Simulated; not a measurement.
# Ga2Pr, r2SCAN: a self-consistent calculation at fixed positions

Program: an electronic-structure code (development build), plane waves with its own PAW datasets. The cell matches entry 1523114 of the Crystallography Open Database, at 0.965 times its volume per atom.

## Input

Lengths are in Å, energies in eV and positions fractional. Keys for the starting density, mixing and convergence are left out.

```yaml
crystal:
  lattice:
    - [4.22897261, 0.0, 0.0]
    - [-2.11448631, 3.66239897, 0.0]
    - [0.0, 0.0, 4.23490108]
  atoms:
    - { symbol: Ga, position: [0.3333, 0.6667, 0.5] }
    - { symbol: Ga, position: [0.6666, 0.3333, 0.5] }
    - { symbol: Pr, position: [0.0, 0.0, 0.0] }
kpoints:
  mp_grid: { grid: [5, 5, 4], shift: [0.0, 0.0, 0.5] }
magnetization:
  spin_polarized: false
scf:
  occupations: { method: fermi_dirac }
hamiltonian:
  pseudopotentials: { kind: paw }
  xc: r2scan
basis:
  ecutwfc: 500
```

## Result

- Free energy: -14530.1263 eV per cell, -4843.3754 eV per atom (its zero depends on the PAW datasets)
- Energy extrapolated to zero smearing: -14529.9620 eV per cell
- Valence electrons: 39
- k-points at the start of the run: 50 (the crystal's symmetry wasn't imposed)
- Spin: not polarised

Electrons near each atom are the smooth valence density's integral over a sphere (radii in Å: Ga 1.40, Pr 1.40). The spheres may overlap, only waves up to 11 Å⁻¹ are summed, and the values aren't ionic charges.

| Atom | Electrons |
|---|---|
| Ga 1 | 12.36 |
| Ga 2 | 12.36 |
| Pr 3 | 10.33 |

Long-wave Fourier components of the smooth valence density, as its integral over the cell times exp(-iG·r), in electrons:

| h k l | d, Å | Re | Im |
|---|---|---|---|
| 0 0 1 | 4.235 | -13.1 | 0.00 |
| 0 1 0 | 3.662 | -3.03 | 0.00 |
| 1 -1 0 | 3.662 | -3.04 | 0.00 |
| 1 0 0 | 3.662 | -3.04 | 0.00 |
| 0 1 1 | 2.770 | 13.6 | 0.00 |
| 0 1 -1 | 2.770 | 13.6 | 0.00 |
| 1 -1 1 | 2.770 | 13.6 | 0.00 |
| 1 -1 -1 | 2.770 | 13.6 | 0.00 |
| 1 0 1 | 2.770 | 13.6 | 0.00 |
| 1 0 -1 | 2.770 | 13.6 | 0.00 |
| 0 0 2 | 2.118 | 17.2 | 0.00 |
| 1 -2 0 | 2.115 | 17.2 | 0.00 |
| 1 1 0 | 2.115 | 17.2 | 0.00 |
| 2 -1 0 | 2.115 | 17.2 | 0.01 |

This state isn't known to be the ground state.
